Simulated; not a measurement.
# Rb2Y2Cs2Se6, r2SCAN: a self-consistent calculation at fixed positions

Program: an electronic-structure code (development build), plane waves with its own PAW datasets. The cell is a slab in vacuum. It was generated, and needn't be a real material.

## Input

Lengths are in Å, energies in eV and positions fractional. Keys for the starting density, mixing and convergence are left out.

```yaml
crystal:
  lattice:
    - [4.589712, 0.0, 0.0]
    - [2.544712, 8.394296, 0.0]
    - [0.0, 0.0, 20.100326]
  atoms:
    - { symbol: Rb, position: [0.593156, 0.075476, 0.517576] }
    - { symbol: Rb, position: [0.612538, 0.903539, 0.231496] }
    - { symbol: "Y", position: [0.010503, 0.999937, 0.084251] }
    - { symbol: "Y", position: [0.094726, 0.98976, 0.377459] }
    - { symbol: Cs, position: [0.869893, 0.507357, 0.519324] }
    - { symbol: Cs, position: [0.32006, 0.47892, 0.2314] }
    - { symbol: Se, position: [0.392298, 0.242675, 0.059065] }
    - { symbol: Se, position: [0.712578, 0.736944, 0.347301] }
    - { symbol: Se, position: [0.65234, 0.75192, 0.114044] }
    - { symbol: Se, position: [0.484981, 0.243984, 0.403597] }
    - { symbol: Se, position: [0.174703, 0.868605, 0.520858] }
    - { symbol: Se, position: [0.989793, 0.124042, 0.230052] }
kpoints:
  mp_grid: { grid: [4, 2, 1], shift: [0.5, 0.0, 0.0] }
magnetization:
  spin_polarized: false
scf:
  occupations: { method: fermi_dirac, width: 0.0471 }
  lower_state_search: "off"
hamiltonian:
  pseudopotentials: { kind: paw }
  xc: r2scan
basis:
  ecutwfc: 500
```

## Result

- Free energy: -58526.4660 eV per cell, -4877.2055 eV per atom (its zero depends on the PAW datasets)
- Energy extrapolated to zero smearing: -58526.4076 eV per cell
- Valence electrons: 154
- k-points at the start of the run: 4
- Spin: not polarised

Electrons near each atom are the smooth valence density's integral over a sphere (radii in Å: Rb 1.40, Y 1.40, Cs 1.40, Se 1.40). The spheres may overlap, only waves up to 11 Å⁻¹ are summed, and the values aren't ionic charges.

| Atom | Electrons |
|---|---|
| Rb 1 | 7.65 |
| Rb 2 | 7.69 |
| Y 3 | 8.56 |
| Y 4 | 8.57 |
| Cs 5 | 6.67 |
| Cs 6 | 6.67 |
| Se 7 | 14.82 |
| Se 8 | 14.96 |
| Se 9 | 14.95 |
| Se 10 | 15.00 |
| Se 11 | 15.03 |
| Se 12 | 15.00 |

Long-wave Fourier components of the smooth valence density, as its integral over the cell times exp(-iG·r), in electrons:

| h k l | d, Å | Re | Im |
|---|---|---|---|
| 0 0 1 | 20.100 | -22.9 | -80.3 |
| 0 0 2 | 10.050 | 19.0 | -10.6 |
| 0 1 0 | 8.394 | 39.1 | 1.41 |
| 0 1 1 | 7.746 | -6.17 | -27.7 |
| 0 1 -1 | 7.746 | -6.67 | 11.0 |
| 0 0 3 | 6.700 | -15.5 | -21.8 |
| 0 1 2 | 6.443 | 10.2 | -9.74 |
| 0 1 -2 | 6.443 | 1.02 | 0.58 |
| 0 1 3 | 5.237 | -15.4 | -10.1 |
| 0 1 -3 | 5.237 | -0.94 | -5.48 |
| 0 0 4 | 5.025 | 1.11 | -23.8 |
| 1 1 0 | 4.459 | -9.14 | 2.25 |
| 1 0 0 | 4.392 | -10.3 | 5.04 |
| 1 1 1 | 4.353 | -14.4 | 7.93 |

This state isn't known to be the ground state.
